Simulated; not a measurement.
# Te16Zn16, PBE: a self-consistent calculation at fixed positions

Program: an electronic-structure code (development build), plane waves with its own PAW datasets. The cell is a crystal's, with a point defect. It was generated, and needn't be a real material.

## Input

Lengths are in Å, energies in eV and positions fractional. Keys for the starting density, mixing and convergence are left out.

```yaml
crystal:
  lattice:
    - [-3.180612, -6.118643, 3.100635]
    - [8.991138, -5.914008, 2.959206]
    - [3.039184, 6.002213, 8.927616]
  atoms:
    - { symbol: Te, position: [0.884216, 0.066812, 0.190048] }
    - { symbol: Te, position: [0.85736, 0.302301, 0.439558] }
    - { symbol: Te, position: [0.881715, 0.560944, 0.69128] }
    - { symbol: Te, position: [0.872659, 0.802972, 0.938655] }
    - { symbol: Te, position: [0.385573, 0.061655, 0.68567] }
    - { symbol: Te, position: [0.872554, 0.187696, 0.816452] }
    - { symbol: Te, position: [0.387841, 0.306032, 0.93487] }
    - { symbol: Te, position: [0.889633, 0.445012, 0.06065] }
    - { symbol: Te, position: [0.361097, 0.563741, 0.176457] }
    - { symbol: Te, position: [0.867715, 0.685938, 0.315353] }
    - { symbol: Te, position: [0.376001, 0.810266, 0.439982] }
    - { symbol: Te, position: [0.869829, 0.938588, 0.561845] }
    - { symbol: Te, position: [0.365988, 0.193669, 0.308333] }
    - { symbol: Zn, position: [0.388688, 0.437629, 0.556934] }
    - { symbol: Te, position: [0.362844, 0.69254, 0.805719] }
    - { symbol: Te, position: [0.371556, 0.945419, 0.053927] }
    - { symbol: Zn, position: [0.996991, 0.013301, 0.983106] }
    - { symbol: Te, position: [0.001502, 0.253047, 0.253332] }
    - { symbol: Zn, position: [0.003794, 0.480367, 0.50868] }
    - { symbol: Zn, position: [0.01079, 0.758427, 0.748651] }
    - { symbol: Zn, position: [0.49759, 0.001436, 0.500121] }
    - { symbol: Zn, position: [0.012444, 0.126088, 0.618958] }
    - { symbol: Zn, position: [0.496022, 0.255426, 0.746357] }
    - { symbol: Zn, position: [0.014368, 0.361498, 0.880993] }
    - { symbol: Zn, position: [0.504206, 0.499845, 0.997342] }
    - { symbol: Zn, position: [0.010279, 0.626993, 0.130426] }
    - { symbol: Zn, position: [0.508272, 0.765387, 0.25508] }
    - { symbol: Zn, position: [0.008776, 0.882361, 0.379873] }
    - { symbol: Zn, position: [0.494829, 0.123547, 0.135653] }
    - { symbol: Zn, position: [0.503214, 0.379427, 0.376904] }
    - { symbol: Zn, position: [0.50976, 0.623152, 0.628607] }
    - { symbol: Zn, position: [0.491374, 0.876015, 0.871646] }
kpoints:
  mp_grid: { grid: [3, 2, 2], shift: [0.0, 0.0, 0.5] }
magnetization:
  spin_polarized: false
scf:
  occupations: { method: fermi_dirac }
  lower_state_search: "off"
hamiltonian:
  pseudopotentials: { kind: paw }
  xc: pbe
basis:
  ecutwfc: 420
```

## Result

- Free energy: -164787.5968 eV per cell, -5149.6124 eV per atom (its zero depends on the PAW datasets)
- Energy extrapolated to zero smearing: -164787.4198 eV per cell
- Valence electrons: 448
- k-points at the start of the run: 6
- Spin: not polarised

Electrons near each atom are the smooth valence density's integral over a sphere (radii in Å: Te 1.40, Zn 1.40). The spheres may overlap, only waves up to 11 Å⁻¹ are summed, and the values aren't ionic charges.

| Atom | Electrons |
|---|---|
| Te 1 | 14.27 |
| Te 2 | 14.35 |
| Te 3 | 14.20 |
| Te 4 | 14.20 |
| Te 5 | 14.27 |
| Te 6 | 14.30 |
| Te 7 | 14.26 |
| Te 8 | 14.30 |
| Te 9 | 14.23 |
| Te 10 | 14.20 |
| Te 11 | 14.27 |
| Te 12 | 14.27 |
| Te 13 | 14.34 |
| Zn 14 | 11.13 |
| Te 15 | 14.28 |
| Te 16 | 14.26 |
| Zn 17 | 11.36 |
| Te 18 | 14.40 |
| Zn 19 | 11.20 |
| Zn 20 | 11.39 |
| Zn 21 | 11.34 |
| Zn 22 | 11.30 |
| Zn 23 | 11.32 |
| Zn 24 | 11.32 |
| Zn 25 | 11.25 |
| Zn 26 | 11.46 |
| Zn 27 | 11.26 |
| Zn 28 | 11.30 |
| Zn 29 | 11.35 |
| Zn 30 | 11.35 |
| Zn 31 | 11.28 |
| Zn 32 | 11.36 |

Long-wave Fourier components of the smooth valence density, as its integral over the cell times exp(-iG·r), in electrons:

| h k l | d, Å | Re | Im |
|---|---|---|---|
| 0 1 0 | 10.720 | 5.34 | -6.25 |
| 0 0 1 | 10.683 | 1.75 | -2.06 |
| 0 1 1 | 8.455 | -10.1 | 1.02 |
| 1 0 0 | 7.159 | 5.15 | -1.49 |
| 0 1 -1 | 6.911 | 1.03 | -2.18 |
| 1 0 -1 | 6.817 | 1.60 | -2.15 |
| 1 1 0 | 6.746 | -1.46 | -7.49 |
| 1 1 -1 | 6.035 | -1.53 | 0.58 |
| 1 -1 -1 | 5.506 | -4.44 | 2.38 |
| 1 1 1 | 5.422 | -4.49 | 6.58 |
| 1 -1 0 | 5.387 | -3.66 | 1.36 |
| 0 2 0 | 5.360 | -7.45 | -1.78 |
| 1 0 1 | 5.343 | 0.98 | -8.42 |
| 0 0 2 | 5.342 | -2.67 | 4.24 |

This state isn't known to be the ground state.
